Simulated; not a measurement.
# O4Sc2Rb2, PBE: a self-consistent calculation at fixed positions

Program: an electronic-structure code (development build), plane waves with its own PAW datasets. The cell is disordered. It was generated, and needn't be a real material.

## Input

Lengths are in Å, energies in eV and positions fractional. Keys for the starting density, mixing and convergence are left out.

```yaml
crystal:
  lattice:
    - [5.351849, -0.065264, 0.313317]
    - [-0.074836, 4.738553, -0.31005]
    - [-0.072222, 0.124722, 5.067254]
  atoms:
    - { symbol: O, position: [0.807685, 0.647339, 0.946046] }
    - { symbol: O, position: [0.520973, 0.660337, 0.882963] }
    - { symbol: O, position: [0.23806, 0.813047, 0.680003] }
    - { symbol: O, position: [0.278973, 0.453039, 0.695874] }
    - { symbol: Sc, position: [0.008195, 0.200637, 0.469827] }
    - { symbol: Sc, position: [0.17171, 0.598958, 0.110125] }
    - { symbol: Rb, position: [0.652532, 0.686777, 0.413019] }
    - { symbol: Rb, position: [0.616575, 0.166199, 0.94926] }
kpoints:
  mp_grid: { grid: [4, 4, 4], shift: [0.0, 0.0, 0.0] }
magnetization:
  spin_polarized: false
scf:
  occupations: { method: fermi_dirac }
  lower_state_search: "off"
hamiltonian:
  pseudopotentials: { kind: paw }
  xc: pbe
basis:
  ecutwfc: 420
```

## Result

- Free energy: -13066.7072 eV per cell, -1633.3384 eV per atom (its zero depends on the PAW datasets)
- Energy extrapolated to zero smearing: -13066.5970 eV per cell
- Valence electrons: 64
- k-points at the start of the run: 36
- Spin: not polarised

Electrons near each atom are the smooth valence density's integral over a sphere (radii in Å: O 0.95, Sc 1.40, Rb 1.40). The spheres may overlap, only waves up to 11 Å⁻¹ are summed, and the values aren't ionic charges.

| Atom | Electrons |
|---|---|
| O 1 | 5.62 |
| O 2 | 5.63 |
| O 3 | 5.46 |
| O 4 | 5.55 |
| Sc 5 | 9.59 |
| Sc 6 | 9.67 |
| Rb 7 | 7.67 |
| Rb 8 | 7.67 |

Long-wave Fourier components of the smooth valence density, as the integral over the cell of the density times exp(-iG·r), in electrons:

| h k l | d, Å | Re | Im |
|---|---|---|---|
| 1 0 0 | 5.354 | 0.11 | -3.36 |
| 0 0 1 | 5.061 | 3.96 | 7.03 |
| 0 1 0 | 4.743 | -12.6 | 9.31 |
| 1 0 1 | 3.759 | -3.50 | -2.86 |
| 1 -1 0 | 3.604 | -0.08 | 11.0 |
| 1 0 -1 | 3.602 | -11.2 | 10.2 |
| 0 1 -1 | 3.530 | -4.68 | 7.21 |
| 1 1 0 | 3.499 | 2.21 | -1.74 |
| 0 1 1 | 3.395 | -8.13 | 6.76 |
| 1 -1 1 | 3.020 | -7.60 | -6.27 |
| 1 1 -1 | 2.879 | -2.33 | 8.45 |
| 1 1 1 | 2.877 | -2.57 | 15.8 |
| 1 -1 -1 | 2.858 | -8.90 | -7.77 |
| 2 0 0 | 2.677 | -5.05 | -9.74 |

This state isn't known to be the ground state.
